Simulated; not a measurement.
# P4Se10, PBE: a self-consistent calculation at fixed positions

Program: an electronic-structure code (development build), plane waves with its own PAW datasets. The cell is a known structure type with other elements put in, at an estimated volume. It was generated, and needn't be a real material.

## Input

Lengths are in Å, energies in eV and positions fractional. Keys for the starting density, mixing and convergence are left out.

```yaml
crystal:
  lattice:
    - [0.0, 5.322914, 3.453499]
    - [0.0, -5.322914, 3.453499]
    - [10.700927, 0.0, -3.453499]
  atoms:
    - { symbol: P, position: [0.34417, 0.00537, 0.34954] }
    - { symbol: P, position: [0.65583, 0.99463, 0.65046] }
    - { symbol: P, position: [0.74463, 0.90583, 0.15046] }
    - { symbol: P, position: [0.75537, 0.59417, 0.84954] }
    - { symbol: Se, position: [0.51308, 0.34308, 0.38796] }
    - { symbol: Se, position: [0.95512, 0.12512, 0.61204] }
    - { symbol: Se, position: [0.87512, 0.20512, 0.11204] }
    - { symbol: Se, position: [0.09308, 0.76308, 0.88796] }
    - { symbol: Se, position: [0.45859, 0.81943, 0.22682] }
    - { symbol: Se, position: [0.59261, 0.23177, 0.77318] }
    - { symbol: Se, position: [0.98177, 0.84261, 0.27318] }
    - { symbol: Se, position: [0.56943, 0.70859, 0.72682] }
    - { symbol: Se, position: [0.3566, 0.8566, 0.5] }
    - { symbol: Se, position: [0.6066, 0.6066, 0.0] }
kpoints:
  mp_grid: { grid: [3, 3, 2], shift: [0.5, 0.5, 0.5] }
magnetization:
  spin_polarized: false
scf:
  occupations: { method: cold, width: 0.1222 }
  lower_state_search: "off"
hamiltonian:
  pseudopotentials: { kind: paw }
  xc: pbe
basis:
  ecutwfc: 420
```

## Result

- Free energy: -57702.3451 eV per cell, -4121.5961 eV per atom (its zero depends on the PAW datasets)
- Energy extrapolated to zero smearing: -57702.3528 eV per cell
- Valence electrons: 180
- k-points at the start of the run: 6
- Spin: not polarised

Electrons near each atom are the smooth valence density's integral over a sphere (radii in Å: P 1.39, Se 1.40). The spheres may overlap, only waves up to 11 Å⁻¹ are summed, and the values aren't ionic charges.

| Atom | Electrons |
|---|---|
| P 1 | 6.33 |
| P 2 | 6.33 |
| P 3 | 6.33 |
| P 4 | 6.33 |
| Se 5 | 15.39 |
| Se 6 | 15.39 |
| Se 7 | 15.39 |
| Se 8 | 15.39 |
| Se 9 | 15.54 |
| Se 10 | 15.54 |
| Se 11 | 15.54 |
| Se 12 | 15.54 |
| Se 13 | 15.51 |
| Se 14 | 15.51 |

Long-wave Fourier components of the smooth valence density, as the integral over the cell of the density times exp(-iG·r), in electrons:

| h k l | d, Å | Re | Im |
|---|---|---|---|
| 0 1 0 | 5.593 | 23.8 | 26.4 |
| 0 1 -1 | 5.593 | -26.4 | 23.8 |
| 1 0 0 | 5.593 | -26.4 | 23.8 |
| 1 0 -1 | 5.593 | 23.8 | 26.4 |
| 0 0 2 | 5.351 | -20.7 | 0.00 |
| 1 -1 1 | 4.766 | 5.96 | 0.00 |
| 1 -1 -1 | 4.766 | 5.96 | 0.00 |
| 0 1 1 | 4.498 | -14.6 | 2.70 |
| 0 1 -2 | 4.498 | 2.70 | 14.6 |
| 1 0 1 | 4.498 | 2.70 | 14.6 |
| 1 0 -2 | 4.498 | -14.6 | 2.70 |
| 1 -1 2 | 3.774 | 61.7 | 0.00 |
| 1 -1 -2 | 3.774 | -61.7 | 0.00 |
| 0 1 2 | 3.443 | -25.8 | -25.2 |

This state isn't known to be the ground state.
